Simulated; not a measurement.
# Cd3Ta, r2SCAN: a self-consistent calculation at fixed positions

Program: an electronic-structure code (development build), plane waves with its own PAW datasets. The cell is a known structure type with other elements put in, then strained and with its atoms displaced. It was generated, and needn't be a real material.

## Input

Lengths are in Å, energies in eV and positions fractional. Keys for the starting density, mixing and convergence are left out.

```yaml
crystal:
  lattice:
    - [4.403061, -0.004982, -0.071427]
    - [-0.004982, 4.494244, 0.078154]
    - [-0.071427, 0.078154, 4.461045]
  atoms:
    - { symbol: Cd, position: [0.014389, 0.491723, 0.512935] }
    - { symbol: Cd, position: [0.496496, 0.977317, 0.471634] }
    - { symbol: Cd, position: [0.493511, 0.499335, 0.985962] }
    - { symbol: Ta, position: [0.002567, 3.9e-05, 0.997785] }
kpoints:
  mp_grid: { grid: [4, 4, 4], shift: [0.0, 0.0, 0.5] }
magnetization:
  spin_polarized: false
scf:
  occupations: { method: fermi_dirac }
  lower_state_search: "off"
hamiltonian:
  pseudopotentials: { kind: paw }
  xc: r2scan
basis:
  ecutwfc: 500
```

## Result

- Free energy: -34747.3028 eV per cell, -8686.8257 eV per atom (its zero depends on the PAW datasets)
- Energy extrapolated to zero smearing: -34747.2729 eV per cell
- Valence electrons: 73
- k-points at the start of the run: 32
- Spin: not polarised

Electrons near each atom are the smooth valence density's integral over a sphere (radii in Å: Cd 1.40, Ta 1.40). The spheres may overlap, only waves up to 11 Å⁻¹ are summed, and the values aren't ionic charges.

| Atom | Electrons |
|---|---|
| Cd 1 | 18.77 |
| Cd 2 | 18.78 |
| Cd 3 | 18.77 |
| Ta 4 | 10.78 |

Long-wave Fourier components of the smooth valence density, as its integral over the cell times exp(-iG·r), in electrons:

| h k l | d, Å | Re | Im |
|---|---|---|---|
| 0 1 0 | 4.492 | -7.31 | 1.41 |
| 0 0 1 | 4.457 | -6.92 | -0.01 |
| 1 0 0 | 4.401 | -7.22 | -2.66 |
| 0 1 1 | 3.221 | -6.38 | -6.08 |
| 1 0 -1 | 3.183 | -7.31 | -1.60 |
| 1 -1 0 | 3.146 | -6.93 | 4.05 |
| 1 1 0 | 3.142 | -6.98 | -1.24 |
| 0 1 -1 | 3.110 | -7.24 | 3.40 |
| 1 0 1 | 3.083 | -7.13 | 3.28 |
| 1 -1 -1 | 2.630 | 41.4 | -5.13 |
| 1 1 1 | 2.570 | 40.2 | 4.16 |
| 1 1 -1 | 2.566 | 41.0 | -0.33 |
| 1 -1 1 | 2.515 | 39.8 | -0.48 |
| 0 2 0 | 2.246 | 35.3 | 4.15 |

This state isn't known to be the ground state.
